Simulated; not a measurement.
# O2Pd2, PBE: a self-consistent calculation at fixed positions

Program: an electronic-structure code (development build), plane waves with its own PAW datasets. The cell is disordered. It was generated, and needn't be a real material.

## Input

Lengths are in Å, energies in eV and positions fractional. Keys for the starting density, mixing and convergence are left out.

```yaml
crystal:
  lattice:
    - [4.579052, 0.525205, -0.007088]
    - [0.215778, 3.32781, 0.710344]
    - [-0.818674, -0.448555, 3.459012]
  atoms:
    - { symbol: O, position: [0.424804, 0.899403, 0.790194] }
    - { symbol: O, position: [0.975921, 0.516782, 0.598717] }
    - { symbol: Pd, position: [0.366821, 0.489726, 0.30064] }
    - { symbol: Pd, position: [0.86655, 0.117565, 0.066805] }
kpoints:
  mp_grid: { grid: [4, 5, 5], shift: [0.5, 0.5, 0.5] }
magnetization:
  spin_polarized: false
scf:
  occupations: { method: fermi_dirac }
  lower_state_search: "off"
hamiltonian:
  pseudopotentials: { kind: paw }
  xc: pbe
basis:
  ecutwfc: 420
```

## Result

- Free energy: -15073.7234 eV per cell, -3768.4309 eV per atom (its zero depends on the PAW datasets)
- Energy extrapolated to zero smearing: -15073.6262 eV per cell
- Valence electrons: 48
- k-points at the start of the run: 50
- Spin: not polarised

Electrons near each atom are the smooth valence density's integral over a sphere (radii in Å: O 0.95, Pd 1.40). The spheres may overlap, only waves up to 11 Å⁻¹ are summed, and the values aren't ionic charges.

| Atom | Electrons |
|---|---|
| O 1 | 5.36 |
| O 2 | 5.35 |
| Pd 3 | 16.93 |
| Pd 4 | 16.91 |

Long-wave Fourier components of the smooth valence density, as the integral over the cell of the density times exp(-iG·r), in electrons:

| h k l | d, Å | Re | Im |
|---|---|---|---|
| 1 0 0 | 4.385 | 0.51 | -1.56 |
| 0 0 1 | 3.454 | 4.99 | -9.96 |
| 0 1 0 | 3.337 | -4.07 | -5.95 |
| 1 0 -1 | 3.136 | 8.41 | 6.75 |
| 1 1 0 | 2.948 | 12.2 | 6.01 |
| 0 1 1 | 2.546 | 7.93 | 1.54 |
| 1 -1 0 | 2.436 | -0.40 | 15.8 |
| 1 0 1 | 2.426 | 1.53 | 10.2 |
| 1 1 -1 | 2.330 | -1.32 | 10.6 |
| 0 1 -1 | 2.276 | 17.3 | -11.5 |
| 1 -1 -1 | 2.242 | -9.46 | 17.8 |
| 2 0 0 | 2.192 | 3.24 | 20.3 |
| 1 1 1 | 2.163 | 17.6 | -13.4 |
| 2 0 -1 | 2.115 | -10.4 | 0.00 |

This state isn't known to be the ground state.
